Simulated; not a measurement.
# MgC4H12, PBE: a self-consistent calculation at fixed positions

Program: an electronic-structure code (development build), plane waves with its own PAW datasets. The system is an isolated atom, molecule or cluster in a periodic box.

## Input

Lengths are in Å, energies in eV and positions fractional. Keys for the starting density, mixing and convergence are left out.

```yaml
crystal:
  lattice:
    - [15.349036, 0.0, 0.0]
    - [0.0, 15.657093, 0.0]
    - [0.0, 0.0, 15.439081]
  atoms:
    - { symbol: Mg, position: [0.48563567, 0.499758431, 0.483645865] }
    - { symbol: C, position: [0.499925741, 0.454740182, 0.616477121] }
    - { symbol: H, position: [0.460080753, 0.497624334, 0.6602277] }
    - { symbol: H, position: [0.474155555, 0.386890456, 0.621883809] }
    - { symbol: H, position: [0.56732553, 0.458531626, 0.636569006] }
    - { symbol: C, position: [0.429309601, 0.39228296, 0.401240645] }
    - { symbol: H, position: [0.365795293, 0.375837696, 0.428904559] }
    - { symbol: H, position: [0.423052099, 0.414777666, 0.3397723] }
    - { symbol: H, position: [0.474941765, 0.335041247, 0.40778761] }
    - { symbol: C, position: [0.615467188, 0.530616897, 0.427867528] }
    - { symbol: H, position: [0.639806819, 0.583563133, 0.472417259] }
    - { symbol: H, position: [0.658234426, 0.478699147, 0.433535148] }
    - { symbol: H, position: [0.61065783, 0.54920974, 0.36428584] }
    - { symbol: C, position: [0.401396993, 0.610282363, 0.475873542] }
    - { symbol: H, position: [0.375865826, 0.623673595, 0.541179744] }
    - { symbol: H, position: [0.432896528, 0.664958753, 0.450384744] }
    - { symbol: H, position: [0.341765574, 0.595594845, 0.433083378] }
kpoints:
  mp_grid: { grid: [1, 1, 1], shift: [0.0, 0.0, 0.0] }
magnetization:
  spin_polarized: false
scf:
  occupations: { method: fermi_dirac, width: 0.0368 }
  lower_state_search: "off"
hamiltonian:
  pseudopotentials: { kind: paw }
  xc: pbe
basis:
  ecutwfc: 420
```

## Result

- Free energy: -3115.1089 eV per cell, -183.2417 eV per atom (its zero depends on the PAW datasets)
- Energy extrapolated to zero smearing: -3115.0406 eV per cell
- Valence electrons: 38
- k-points at the start of the run: 1
- Spin: not polarised

Electrons near each atom are the smooth valence density's integral over a sphere (radii in Å: Mg 1.40, C 1.06, H 0.66). The spheres may overlap, only waves up to 11 Å⁻¹ are summed, and the values aren't ionic charges.

| Atom | Electrons |
|---|---|
| Mg 1 | 9.23 |
| C 2 | 4.25 |
| H 3 | 0.82 |
| H 4 | 0.81 |
| H 5 | 0.88 |
| C 6 | 4.31 |
| H 7 | 0.86 |
| H 8 | 0.96 |
| H 9 | 0.80 |
| C 10 | 4.37 |
| H 11 | 0.81 |
| H 12 | 0.92 |
| H 13 | 0.95 |
| C 14 | 4.29 |
| H 15 | 0.85 |
| H 16 | 0.90 |
| H 17 | 0.80 |

Long-wave Fourier components of the smooth valence density, as its integral over the cell times exp(-iG·r), in electrons:

| h k l | d, Å | Re | Im |
|---|---|---|---|
| 0 1 0 | 15.657 | -33.0 | -0.50 |
| 0 0 1 | 15.439 | -32.7 | -4.27 |
| 1 0 0 | 15.349 | -32.7 | -3.31 |
| 0 1 1 | 10.993 | 28.5 | 2.47 |
| 0 1 -1 | 10.993 | 28.4 | -3.77 |
| 1 1 0 | 10.961 | 28.4 | 2.93 |
| 1 -1 0 | 10.961 | 28.7 | 0.34 |
| 1 0 1 | 10.885 | 27.7 | 5.77 |
| 1 0 -1 | 10.885 | 28.5 | 0.29 |
| 1 1 1 | 8.938 | -24.9 | -2.47 |
| 1 1 -1 | 8.938 | -24.7 | -0.98 |
| 1 -1 1 | 8.938 | -24.3 | -4.25 |
| 1 -1 -1 | 8.938 | -24.2 | 1.52 |
| 0 2 0 | 7.829 | 21.3 | 0.86 |

This state isn't known to be the ground state.
